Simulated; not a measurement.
# GeTiPt, a composed functional: a self-consistent calculation at fixed positions

Program: an electronic-structure code (development build), plane waves with its own PAW datasets. The cell is a known structure type with other elements put in, then strained and with its atoms displaced. It was generated, and needn't be a real material.

## Input

Lengths are in Å, energies in eV and positions fractional. Keys for the starting density, mixing and convergence are left out.

```yaml
crystal:
  lattice:
    - [-0.005758, 2.92577, 2.931834]
    - [2.94287, 0.025353, 2.900723]
    - [3.003264, 2.955053, -0.035041]
  atoms:
    - { symbol: Ge, position: [0.467942, 0.525059, 0.504331] }
    - { symbol: Ti, position: [0.985421, 0.003878, 0.017157] }
    - { symbol: Pt, position: [0.295734, 0.211511, 0.258759] }
kpoints:
  mp_grid: { grid: [3, 4, 3], shift: [0, 0, 0] }
magnetization:
  spin_polarized: false
scf:
  occupations: { method: fermi_dirac }
hamiltonian:
  pseudopotentials: { kind: paw }
  xc: { preset: r2scan0, exx: 0.066 }
basis:
  ecutwfc: 500
```

## Result

The hybrid ran on the mesh above. Its free energy and density were then corrected to a 5×5×5 mesh, by adding the change that an r2SCAN run showed between the two meshes.

- Free energy: -19344.9160 eV per cell, -6448.3053 eV per atom (its zero depends on the PAW datasets)
- Valence electrons: 44
- k-points at the start of the run: 19
- Spin: not polarised

Electrons near each atom are the smooth valence density's integral over a sphere (radii in Å: Ge 1.40, Ti 1.40, Pt 1.40). The spheres may overlap, only waves up to 11 Å⁻¹ are summed, and the values aren't ionic charges.

| Atom | Electrons |
|---|---|
| Ge 1 | 13.39 |
| Ti 2 | 11.08 |
| Pt 3 | 17.53 |

Long-wave Fourier components of the smooth valence density, as the integral over the cell of the density times exp(-iG·r), in electrons:

| h k l | d, Å | Re | Im |
|---|---|---|---|
| 0 0 1 | 3.449 | -3.12 | -12.8 |
| 1 0 0 | 3.404 | -5.71 | -12.9 |
| 1 1 1 | 3.395 | -1.19 | 11.5 |
| 0 1 0 | 3.357 | 0.63 | -10.2 |
| 0 1 1 | 2.975 | 6.00 | -4.74 |
| 1 1 0 | 2.933 | 5.99 | 1.38 |
| 1 0 1 | 2.927 | 6.49 | 5.11 |
| 1 0 -1 | 2.112 | 19.1 | 1.13 |
| 1 1 2 | 2.106 | 19.5 | -1.90 |
| 0 1 -1 | 2.073 | 18.8 | 1.41 |
| 2 1 1 | 2.071 | 18.4 | -0.66 |
| 1 -1 0 | 2.068 | 17.7 | -0.18 |
| 1 2 1 | 2.066 | 19.0 | -0.43 |
| 0 1 2 | 1.810 | -3.23 | 5.47 |

This state isn't known to be the ground state.
